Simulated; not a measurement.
# O2SeLa2ZrCd4F3, PBE: a self-consistent calculation at fixed positions

Program: an electronic-structure code (development build), plane waves with its own PAW datasets. The cell is a stack of two films. It was generated, and needn't be a real material.

## Input

Lengths are in Å, energies in eV and positions fractional. Keys for the starting density, mixing and convergence are left out.

```yaml
crystal:
  lattice:
    - [4.16155, -0.013131, 0.096687]
    - [-2.092147, 3.394646, -0.038364]
    - [0.44818, 0.053415, 19.434275]
  atoms:
    - { symbol: O, position: [0.86066, 0.380346, 0.040164] }
    - { symbol: O, position: [0.144097, 0.995143, 0.342634] }
    - { symbol: Se, position: [0.470166, 0.620457, 0.178584] }
    - { symbol: La, position: [0.838234, 0.389719, 0.29909] }
    - { symbol: La, position: [0.177926, 0.032809, 0.089898] }
    - { symbol: Zr, position: [0.226238, 0.160021, 0.597266] }
    - { symbol: Cd, position: [0.861183, 0.538608, 0.459617] }
    - { symbol: Cd, position: [0.498685, 0.909436, 0.714143] }
    - { symbol: Cd, position: [0.747085, 0.496832, 0.831023] }
    - { symbol: Cd, position: [0.09906, 0.16709, 0.9383] }
    - { symbol: F, position: [0.892322, 0.52149, 0.700812] }
    - { symbol: F, position: [0.462482, 0.870482, 0.478195] }
    - { symbol: F, position: [0.532602, 0.926613, 0.896027] }
kpoints:
  mp_grid: { grid: [5, 5, 1], shift: [0.5, 0.0, 0.0] }
magnetization:
  spin_polarized: false
scf:
  occupations: { method: gaussian, width: 0.2136 }
  lower_state_search: "off"
hamiltonian:
  pseudopotentials: { kind: paw }
  xc: pbe
basis:
  ecutwfc: 420
```

## Result

- Free energy: -58734.0898 eV per cell, -4518.0069 eV per atom (its zero depends on the PAW datasets)
- Energy extrapolated to zero smearing: -58734.0055 eV per cell
- Valence electrons: 163
- k-points at the start of the run: 13
- Spin: not polarised

Electrons near each atom are the smooth valence density's integral over a sphere (radii in Å: O 0.95, Se 1.40, La 1.40, Zr 1.40, Cd 1.40, F 0.96). The spheres may overlap, only waves up to 11 Å⁻¹ are summed, and the values aren't ionic charges.

| Atom | Electrons |
|---|---|
| O 1 | 5.56 |
| O 2 | 5.59 |
| Se 3 | 15.23 |
| La 4 | 8.24 |
| La 5 | 8.31 |
| Zr 6 | 9.66 |
| Cd 7 | 18.67 |
| Cd 8 | 18.79 |
| Cd 9 | 18.61 |
| Cd 10 | 18.67 |
| F 11 | 6.69 |
| F 12 | 6.66 |
| F 13 | 6.67 |

Long-wave Fourier components of the smooth valence density, as its integral over the cell times exp(-iG·r), in electrons:

| h k l | d, Å | Re | Im |
|---|---|---|---|
| 0 0 1 | 19.418 | 6.42 | 19.1 |
| 0 0 2 | 9.709 | -0.78 | 12.1 |
| 0 0 3 | 6.473 | -12.2 | -6.66 |
| 0 0 4 | 4.855 | 1.39 | 28.9 |
| 0 0 5 | 3.884 | -25.6 | -4.31 |
| 1 -1 0 | 3.555 | -9.52 | -15.0 |
| 1 0 0 | 3.534 | -0.14 | 11.5 |
| 1 -1 1 | 3.519 | 24.7 | 3.13 |
| 1 0 1 | 3.503 | -8.55 | -12.3 |
| 1 -1 -1 | 3.474 | 14.6 | 28.1 |
| 1 0 -1 | 3.451 | 11.2 | 1.37 |
| 0 1 0 | 3.388 | -8.34 | 1.33 |
| 1 -1 2 | 3.378 | 26.4 | -8.56 |
| 1 0 2 | 3.367 | 7.81 | 9.28 |

This state isn't known to be the ground state.
